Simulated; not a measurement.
# Pt2V, r2SCAN: a self-consistent calculation at fixed positions

Program: an electronic-structure code (development build), plane waves with its own PAW datasets. The cell is a known structure type with other elements put in, at an estimated volume. It was generated, and needn't be a real material.

## Input

Lengths are in Å, energies in eV and positions fractional. Keys for the starting density, mixing and convergence are left out.

```yaml
crystal:
  lattice:
    - [0.0, 0.0, 3.88167836]
    - [2.7518558, 0.0, 0.0]
    - [1.3759284, 4.15529294, -1.94083968]
  atoms:
    - { symbol: Pt, position: [0.337, 0.663, 0.674] }
    - { symbol: Pt, position: [0.663, 0.337, 0.326] }
    - { symbol: V, position: [0.0, 0.0, 0.0] }
kpoints:
  mp_grid: { grid: [5, 7, 4], shift: [0.5, 0.5, 0.0] }
magnetization:
  spin_polarized: false
scf:
  occupations: { method: fermi_dirac }
  lower_state_search: "off"
hamiltonian:
  pseudopotentials: { kind: paw }
  xc: r2scan
basis:
  ecutwfc: 500
```

## Result

- Free energy: -27992.4326 eV per cell, -9330.8109 eV per atom (its zero depends on the PAW datasets)
- Energy extrapolated to zero smearing: -27992.3939 eV per cell
- Valence electrons: 49
- k-points at the start of the run: 71
- Spin: not polarised

Electrons near each atom are the smooth valence density's integral over a sphere (radii in Å: Pt 1.40, V 1.40). The spheres may overlap, only waves up to 11 Å⁻¹ are summed, and the values aren't ionic charges.

| Atom | Electrons |
|---|---|
| Pt 1 | 17.18 |
| Pt 2 | 17.18 |
| V 3 | 12.20 |

Long-wave Fourier components of the smooth valence density, as its integral over the cell times exp(-iG·r), in electrons:

| h k l | d, Å | Re | Im |
|---|---|---|---|
| 0 0 1 | 4.155 | -2.49 | 0.00 |
| 1 0 0 | 3.517 | -3.65 | 0.00 |
| 1 0 -1 | 3.517 | -3.65 | 0.00 |
| 0 1 0 | 2.612 | -2.41 | 0.00 |
| 0 1 1 | 2.612 | -2.41 | 0.00 |
| 1 0 1 | 2.255 | 21.8 | 0.00 |
| 1 0 -2 | 2.255 | 21.8 | 0.00 |
| 1 1 0 | 2.245 | 21.7 | 0.00 |
| 1 -1 -1 | 2.245 | 21.7 | 0.00 |
| 0 0 2 | 2.078 | -2.00 | 0.00 |
| 1 1 1 | 1.975 | -0.19 | 0.00 |
| 1 1 -1 | 1.975 | -0.19 | 0.00 |
| 1 -1 -2 | 1.975 | -0.19 | 0.00 |
| 1 -1 0 | 1.975 | -0.19 | 0.00 |

This state isn't known to be the ground state.
